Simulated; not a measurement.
# Nb2P2S2, a composed functional: a self-consistent calculation at fixed positions

Program: an electronic-structure code (development build), plane waves with its own PAW datasets. The cell matches entry 4343765 of the Crystallography Open Database, at 1.007 times its volume per atom.

## Input

Lengths are in Å, energies in eV and positions fractional. Keys for the starting density, mixing and convergence are left out.

```yaml
crystal:
  lattice:
    - [0.0, 0.0, 4.735911]
    - [3.445939, 0.0, 0.0]
    - [1.722969, 5.953717, -2.367955]
  atoms:
    - { symbol: Nb, position: [0.6232, 0.8768, 0.2464], spin: 1.0 }
    - { symbol: Nb, position: [0.3768, 0.1232, 0.7536], spin: 1.0 }
    - { symbol: P, position: [0.235, 0.5, 0.0], spin: 0.0 }
    - { symbol: P, position: [0.765, 0.5, 0.0], spin: 0.0 }
    - { symbol: S, position: [0.212, 0.788, 0.424], spin: 0.0 }
    - { symbol: S, position: [0.788, 0.212, 0.576], spin: 0.0 }
kpoints:
  mp_grid: { grid: [4, 5, 3], shift: [0, 0, 0] }
magnetization:
  spin_polarized: true
scf:
  occupations: { method: fermi_dirac, width: 0.0312 }
hamiltonian:
  pseudopotentials: { kind: paw }
  xc:
    exchange: pbe
    correlation: pbe
    exx: { coeff: 0.437, omega: 0.301 }
basis:
  ecutwfc: 420
```

## Result

- Free energy: -12436.5089 eV per cell, -2072.7515 eV per atom (its zero depends on the PAW datasets)
- Energy extrapolated to zero smearing: -12436.5078 eV per cell
- Valence electrons: 48
- k-points at the start of the run: 31
- Spin: collinear
- Total spin moment of the cell: about 0.0 μB

Electrons near each atom are the smooth valence density's integral over a sphere (radii in Å: Nb 1.40, P 1.39, S 1.32). The spheres may overlap, only waves up to 11 Å⁻¹ are summed, and the values aren't ionic charges. The spin moments are the program's own, from other spheres that don't overlap.

| Atom | Electrons | Spin moment, μB |
|---|---|---|
| Nb 1 | 11.35 | 0.01 |
| Nb 2 | 11.35 | 0.01 |
| P 3 | 4.93 | 0.00 |
| P 4 | 4.93 | 0.00 |
| S 5 | 5.48 | 0.00 |
| S 6 | 5.48 | 0.00 |

Long-wave Fourier components of the smooth valence density, as its integral over the cell times exp(-iG·r), in electrons:

| h k l | d, Å | Re | Im |
|---|---|---|---|
| 0 0 1 | 5.954 | -0.47 | 0.00 |
| 1 0 0 | 4.401 | -10.8 | 0.00 |
| 1 0 -1 | 4.401 | -10.8 | 0.00 |
| 0 1 0 | 3.310 | 7.81 | 0.00 |
| 0 1 1 | 3.310 | 7.81 | 0.00 |
| 1 0 1 | 3.042 | 5.87 | 0.00 |
| 1 0 -2 | 3.042 | 5.87 | 0.00 |
| 0 0 2 | 2.977 | -6.69 | 0.00 |
| 1 -1 -1 | 2.786 | -7.97 | 0.00 |
| 1 1 0 | 2.786 | -7.97 | 0.00 |
| 0 1 2 | 2.602 | -12.4 | 0.00 |
| 0 1 -1 | 2.602 | -12.4 | 0.00 |
| 1 1 1 | 2.524 | -3.70 | 0.00 |
| 1 1 -1 | 2.524 | -3.70 | 0.00 |

This state isn't known to be the ground state.
